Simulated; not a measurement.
# Eu4Ga4Sn4, PBE: a self-consistent calculation at fixed positions

Program: an electronic-structure code (development build), plane waves with its own PAW datasets. The cell is strained, with displaced atoms. It was generated, and needn't be a real material.

## Input

Lengths are in Å, energies in eV and positions fractional. Keys for the starting density, mixing and convergence are left out.

```yaml
crystal:
  lattice:
    - [4.490144, -0.045168, -0.065095]
    - [-2.284188, 3.955152, -0.000421]
    - [-0.259944, -0.15202, 18.983703]
  atoms:
    - { symbol: Eu, position: [0.98006, 0.008281, 0.006134] }
    - { symbol: Eu, position: [0.969788, 0.989068, 0.496066] }
    - { symbol: Eu, position: [0.992474, 0.967353, 0.248284] }
    - { symbol: Eu, position: [0.024007, 0.968973, 0.758794] }
    - { symbol: Ga, position: [0.692831, 0.362791, 0.165855] }
    - { symbol: Ga, position: [0.276847, 0.661748, 0.656669] }
    - { symbol: Ga, position: [0.614695, 0.281462, 0.342966] }
    - { symbol: Ga, position: [0.361286, 0.687495, 0.8401] }
    - { symbol: Sn, position: [0.333998, 0.637457, 0.109523] }
    - { symbol: Sn, position: [0.646601, 0.318, 0.617362] }
    - { symbol: Sn, position: [0.28124, 0.665004, 0.380342] }
    - { symbol: Sn, position: [0.651758, 0.306299, 0.878281] }
kpoints:
  mp_grid: { grid: [5, 5, 1], shift: [0.5, 0.0, 0.0] }
magnetization:
  spin_polarized: false
scf:
  occupations: { method: fermi_dirac }
  lower_state_search: "off"
hamiltonian:
  pseudopotentials: { kind: paw }
  xc: pbe
basis:
  ecutwfc: 420
```

## Result

- Free energy: -74273.8697 eV per cell, -6189.4891 eV per atom (its zero depends on the PAW datasets)
- Energy extrapolated to zero smearing: -74272.0800 eV per cell
- Valence electrons: 176
- k-points at the start of the run: 13
- Spin: not polarised

Electrons near each atom are the smooth valence density's integral over a sphere (radii in Å: Eu 1.40, Ga 1.40, Sn 1.40). The spheres may overlap, only waves up to 11 Å⁻¹ are summed, and the values aren't ionic charges.

| Atom | Electrons |
|---|---|
| Eu 1 | 14.67 |
| Eu 2 | 14.65 |
| Eu 3 | 14.77 |
| Eu 4 | 14.77 |
| Ga 5 | 12.01 |
| Ga 6 | 12.02 |
| Ga 7 | 12.06 |
| Ga 8 | 12.09 |
| Sn 9 | 12.33 |
| Sn 10 | 12.33 |
| Sn 11 | 12.37 |
| Sn 12 | 12.37 |

Long-wave Fourier components of the smooth valence density, as its integral over the cell times exp(-iG·r), in electrons:

| h k l | d, Å | Re | Im |
|---|---|---|---|
| 0 0 1 | 18.976 | 0.60 | -0.70 |
| 0 0 2 | 9.488 | -15.9 | 1.63 |
| 0 0 3 | 6.325 | -2.11 | -2.45 |
| 0 0 4 | 4.744 | -19.2 | -6.04 |
| 1 -1 0 | 3.933 | 2.08 | -5.34 |
| 0 1 0 | 3.932 | 9.11 | 2.97 |
| 1 0 0 | 3.864 | 7.73 | -1.50 |
| 1 -1 -1 | 3.863 | 9.40 | 7.96 |
| 0 1 -1 | 3.863 | 5.99 | -1.11 |
| 1 -1 1 | 3.838 | 0.49 | 1.75 |
| 0 1 1 | 3.837 | -8.65 | 1.45 |
| 1 0 -1 | 3.811 | -9.95 | 3.97 |
| 0 0 5 | 3.795 | 6.70 | -7.53 |
| 1 0 1 | 3.763 | 7.26 | 0.38 |

This state isn't known to be the ground state.
